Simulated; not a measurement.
# Au3RbSe2, PBE: a self-consistent calculation at fixed positions

Program: an electronic-structure code (development build), plane waves with its own PAW datasets. The cell is disordered. It was generated, and needn't be a real material.

## Input

Lengths are in Å, energies in eV and positions fractional. Keys for the starting density, mixing and convergence are left out.

```yaml
crystal:
  lattice:
    - [5.737956, 0.272264, 0.226629]
    - [0.254025, 5.734752, -0.190279]
    - [-0.580359, -0.364017, 5.690332]
  atoms:
    - { symbol: Au, position: [0.820784, 0.42749, 0.709745] }
    - { symbol: Au, position: [0.916485, 0.717949, 0.22864] }
    - { symbol: Au, position: [0.861714, 0.223116, 0.205095] }
    - { symbol: Rb, position: [0.403284, 0.008994, 0.479439] }
    - { symbol: Se, position: [0.932953, 0.912248, 0.783989] }
    - { symbol: Se, position: [0.268799, 0.363456, 0.997196] }
kpoints:
  mp_grid: { grid: [3, 3, 3], shift: [0.0, 0.5, 0.5] }
magnetization:
  spin_polarized: false
scf:
  occupations: { method: fermi_dirac }
  lower_state_search: "off"
hamiltonian:
  pseudopotentials: { kind: paw }
  xc: pbe
basis:
  ecutwfc: 420
```

## Result

- Free energy: -53652.7887 eV per cell, -8942.1315 eV per atom (its zero depends on the PAW datasets)
- Energy extrapolated to zero smearing: -53652.7283 eV per cell
- Valence electrons: 98
- k-points at the start of the run: 14
- Spin: not polarised

Electrons near each atom are the smooth valence density's integral over a sphere (radii in Å: Au 1.40, Rb 1.40, Se 1.40). The spheres may overlap, only waves up to 11 Å⁻¹ are summed, and the values aren't ionic charges.

| Atom | Electrons |
|---|---|
| Au 1 | 17.57 |
| Au 2 | 17.61 |
| Au 3 | 17.63 |
| Rb 4 | 7.46 |
| Se 5 | 14.69 |
| Se 6 | 14.68 |

Long-wave Fourier components of the smooth valence density, as the integral over the cell of the density times exp(-iG·r), in electrons:

| h k l | d, Å | Re | Im |
|---|---|---|---|
| 1 0 0 | 5.716 | 37.5 | 23.3 |
| 0 1 0 | 5.694 | -5.59 | -11.1 |
| 0 0 1 | 5.693 | 13.0 | -2.96 |
| 0 1 -1 | 4.233 | -8.38 | -6.10 |
| 1 1 0 | 4.215 | -3.35 | 6.03 |
| 1 0 -1 | 4.153 | 8.41 | -4.22 |
| 1 0 1 | 3.925 | 7.86 | -10.9 |
| 1 -1 0 | 3.874 | 2.81 | -9.25 |
| 0 1 1 | 3.846 | -7.74 | -10.3 |
| 1 1 -1 | 3.586 | -6.59 | 11.5 |
| 1 -1 1 | 3.244 | 22.0 | 17.7 |
| 1 1 1 | 3.219 | 4.98 | 19.9 |
| 1 -1 -1 | 3.164 | 10.0 | 5.80 |
| 2 0 0 | 2.858 | -5.39 | 43.2 |

This state isn't known to be the ground state.
